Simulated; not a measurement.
# Dy2O2I2, r2SCAN0: a self-consistent calculation at fixed positions

Program: an electronic-structure code (development build), plane waves with its own PAW datasets. The cell is a known structure type with other elements put in, at an estimated volume. It was generated, and needn't be a real material.

## Input

Lengths are in Å, energies in eV and positions fractional. Keys for the starting density, mixing and convergence are left out.

```yaml
crystal:
  lattice:
    - [4.08411363, 0.0, 0.0]
    - [0.0, 4.08411363, 0.0]
    - [0.0, 0.0, 9.15776953]
  atoms:
    - { symbol: Dy, position: [0.0, 0.5, 0.131], spin: 5.0 }
    - { symbol: Dy, position: [0.5, 0.0, 0.869], spin: -5.0 }
    - { symbol: O, position: [0.0, 0.0, 0.0], spin: 0.0 }
    - { symbol: O, position: [0.5, 0.5, 0.0], spin: 0.0 }
    - { symbol: I, position: [0.0, 0.5, 0.672], spin: 0.0 }
    - { symbol: I, position: [0.5, 0.0, 0.328], spin: 0.0 }
kpoints:
  mp_grid: { grid: [5, 5, 2], shift: [0, 0, 0] }
magnetization:
  spin_polarized: true
scf:
  occupations: { method: fermi_dirac }
hamiltonian:
  pseudopotentials: { kind: paw }
  xc: r2scan0
basis:
  ecutwfc: 500
```

## Result

- Free energy: -37434.9118 eV per cell, -6239.1520 eV per atom (its zero depends on the PAW datasets)
- Energy extrapolated to zero smearing: -37434.9118 eV per cell
- Valence electrons: 86
- k-points at the start of the run: 12
- Spin: collinear
- Total spin moment of the cell: about 0.0 μB

Electrons near each atom are the smooth valence density's integral over a sphere (radii in Å: Dy 1.40, O 0.95, I 1.40). The spheres may overlap, only waves up to 11 Å⁻¹ are summed, and the values aren't ionic charges. The spin moments are the program's own, from other spheres that don't overlap.

| Atom | Electrons | Spin moment, μB |
|---|---|---|
| Dy 1 | 17.53 | 4.97 |
| Dy 2 | 17.53 | -4.97 |
| O 3 | 5.72 | 0.00 |
| O 4 | 5.72 | 0.00 |
| I 5 | 15.15 | 0.01 |
| I 6 | 15.15 | -0.01 |

Long-wave Fourier components of the smooth valence density, as its integral over the cell times exp(-iG·r), in electrons:

| h k l | d, Å | Re | Im |
|---|---|---|---|
| 0 0 1 | 9.158 | 22.1 | 0.00 |
| 0 0 2 | 4.579 | -6.10 | 0.00 |
| 0 1 1 | 3.730 | 0.00 | -0.35 |
| 0 1 -1 | 3.730 | 0.00 | 0.35 |
| 1 0 1 | 3.730 | 0.00 | 0.35 |
| 1 0 -1 | 3.730 | 0.00 | -0.35 |
| 0 0 3 | 3.053 | 9.91 | 0.00 |
| 0 1 2 | 3.048 | 0.00 | 42.2 |
| 0 1 -2 | 3.048 | 0.00 | -42.2 |
| 1 0 2 | 3.048 | 0.00 | -42.2 |
| 1 0 -2 | 3.048 | 0.00 | 42.2 |
| 1 1 0 | 2.888 | -34.8 | 0.00 |
| 1 -1 0 | 2.888 | -34.8 | 0.00 |
| 1 1 1 | 2.754 | 1.52 | 0.00 |

This state isn't known to be the ground state. A hybrid can settle in a wrong state on a partly filled d or f shell, so these values are doubtful.
